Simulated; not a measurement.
# Si4Gd2, a composed functional: a self-consistent calculation at fixed positions

Program: an electronic-structure code (development build), plane waves with its own PAW datasets. The cell is a known structure type with other elements put in, then strained and with its atoms displaced. It was generated, and needn't be a real material.

## Input

Lengths are in Å, energies in eV and positions fractional. Keys for the starting density, mixing and convergence are left out.

```yaml
crystal:
  lattice:
    - [-0.040937, 3.88061, 0.020764]
    - [3.950365, -0.040937, -0.006524]
    - [1.965477, 1.885581, -6.577854]
  atoms:
    - { symbol: Si, position: [0.381418, 0.387252, 0.197576], spin: 0.0 }
    - { symbol: Si, position: [0.128426, 0.603431, 0.685557], spin: 0.0 }
    - { symbol: Si, position: [0.38302, 0.882901, 0.290704], spin: 0.0 }
    - { symbol: Si, position: [0.588271, 0.555148, 0.833449], spin: 0.0 }
    - { symbol: Gd, position: [0.034655, 0.962891, 0.990332], spin: 7.0 }
    - { symbol: Gd, position: [0.724984, 0.241367, 0.488183], spin: -7.0 }
kpoints:
  mp_grid: { grid: [5, 5, 3], shift: [0, 0, 0] }
magnetization:
  spin_polarized: true
scf:
  occupations: { method: fermi_dirac }
hamiltonian:
  pseudopotentials: { kind: paw }
  xc: { exchange: pbesol, correlation: pbesol, exx: { coeff: 0.394 } }
basis:
  ecutwfc: 420
```

## Result

- Free energy: -21068.2123 eV per cell, -3511.3687 eV per atom (its zero depends on the PAW datasets)
- Energy extrapolated to zero smearing: -21068.2078 eV per cell
- Valence electrons: 52
- k-points at the start of the run: 38
- Spin: collinear
- Total spin moment of the cell: about 0.1 μB

Electrons near each atom are the smooth valence density's integral over a sphere (radii in Å: Si 1.40, Gd 1.40). The spheres may overlap, only waves up to 11 Å⁻¹ are summed, and the values aren't ionic charges. The spin moments are the program's own, from other spheres that don't overlap.

| Atom | Electrons | Spin moment, μB |
|---|---|---|
| Si 1 | 4.26 | 0.00 |
| Si 2 | 3.93 | 0.01 |
| Si 3 | 4.16 | 0.01 |
| Si 4 | 3.99 | 0.00 |
| Gd 5 | 15.97 | 7.07 |
| Gd 6 | 15.91 | -7.05 |

Long-wave Fourier components of the smooth valence density, as its integral over the cell times exp(-iG·r), in electrons:

| h k l | d, Å | Re | Im |
|---|---|---|---|
| 0 0 1 | 6.585 | 0.58 | -0.63 |
| 0 1 1 | 3.787 | 7.71 | 12.2 |
| 0 1 0 | 3.780 | 9.59 | -7.81 |
| 1 0 0 | 3.732 | 7.13 | 6.69 |
| 1 0 1 | 3.711 | 11.7 | -10.6 |
| 0 0 2 | 3.292 | 18.1 | 3.07 |
| 0 1 2 | 2.941 | 12.0 | -6.52 |
| 0 1 -1 | 2.932 | 10.6 | 13.2 |
| 1 0 -1 | 2.922 | 11.0 | -13.9 |
| 1 0 2 | 2.892 | 7.05 | 8.79 |
| 1 -1 0 | 2.797 | -0.93 | -5.35 |
| 1 1 1 | 2.739 | 0.54 | -1.77 |
| 1 -1 -1 | 2.584 | 17.6 | -4.20 |
| 1 -1 1 | 2.566 | 17.8 | -1.95 |

This state isn't known to be the ground state.
